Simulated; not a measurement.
# Li2O2Se2, r2SCAN: a self-consistent calculation at fixed positions

Program: an electronic-structure code (development build), plane waves with its own PAW datasets. The cell is a known structure type with other elements put in, then strained and with its atoms displaced. It was generated, and needn't be a real material.

## Input

Lengths are in Å, energies in eV and positions fractional. Keys for the starting density, mixing and convergence are left out.

```yaml
crystal:
  lattice:
    - [3.526721, 0.017257, -0.007653]
    - [0.017257, 3.530986, -0.014816]
    - [-0.014029, -0.027161, 6.466328]
  atoms:
    - { symbol: Li, position: [0.986574, 0.439636, 0.222215] }
    - { symbol: Li, position: [0.540685, 0.980901, 0.805288] }
    - { symbol: O, position: [0.938159, 0.044812, 0.020122] }
    - { symbol: O, position: [0.469784, 0.478032, 0.967117] }
    - { symbol: Se, position: [0.92155, 0.420184, 0.578664] }
    - { symbol: Se, position: [0.474608, 0.985309, 0.348244] }
kpoints:
  mp_grid: { grid: [5, 5, 3], shift: [0.0, 0.5, 0.0] }
magnetization:
  spin_polarized: false
scf:
  occupations: { method: fermi_dirac, width: 0.1182 }
  lower_state_search: "off"
hamiltonian:
  pseudopotentials: { kind: paw }
  xc: r2scan
basis:
  ecutwfc: 500
```

## Result

- Free energy: -12498.9566 eV per cell, -2083.1594 eV per atom (its zero depends on the PAW datasets)
- Energy extrapolated to zero smearing: -12498.8596 eV per cell
- Valence electrons: 50
- k-points at the start of the run: 38
- Spin: not polarised

Electrons near each atom are the smooth valence density's integral over a sphere (radii in Å: Li 1.40, O 0.95, Se 1.40). The spheres may overlap, only waves up to 11 Å⁻¹ are summed, and the values aren't ionic charges.

| Atom | Electrons |
|---|---|
| Li 1 | 3.41 |
| Li 2 | 3.18 |
| O 3 | 5.35 |
| O 4 | 5.32 |
| Se 5 | 14.83 |
| Se 6 | 14.77 |

Long-wave Fourier components of the smooth valence density, as its integral over the cell times exp(-iG·r), in electrons:

| h k l | d, Å | Re | Im |
|---|---|---|---|
| 0 0 1 | 6.466 | -8.54 | -4.60 |
| 0 1 0 | 3.531 | 1.32 | -7.19 |
| 1 0 0 | 3.527 | -1.42 | 5.35 |
| 0 0 2 | 3.233 | 8.01 | 2.61 |
| 0 1 -1 | 3.110 | 0.07 | 13.7 |
| 1 0 -1 | 3.102 | 1.07 | -11.0 |
| 1 0 1 | 3.091 | -6.61 | 5.90 |
| 0 1 1 | 3.088 | 4.81 | -9.25 |
| 1 1 0 | 2.507 | -10.2 | -9.27 |
| 1 -1 0 | 2.483 | -15.2 | 3.15 |
| 0 1 -2 | 2.394 | -2.24 | -18.1 |
| 1 0 -2 | 2.388 | 1.72 | 22.2 |
| 1 0 2 | 2.378 | 12.5 | -16.0 |
| 0 1 2 | 2.375 | -12.0 | 10.9 |

This state isn't known to be the ground state.
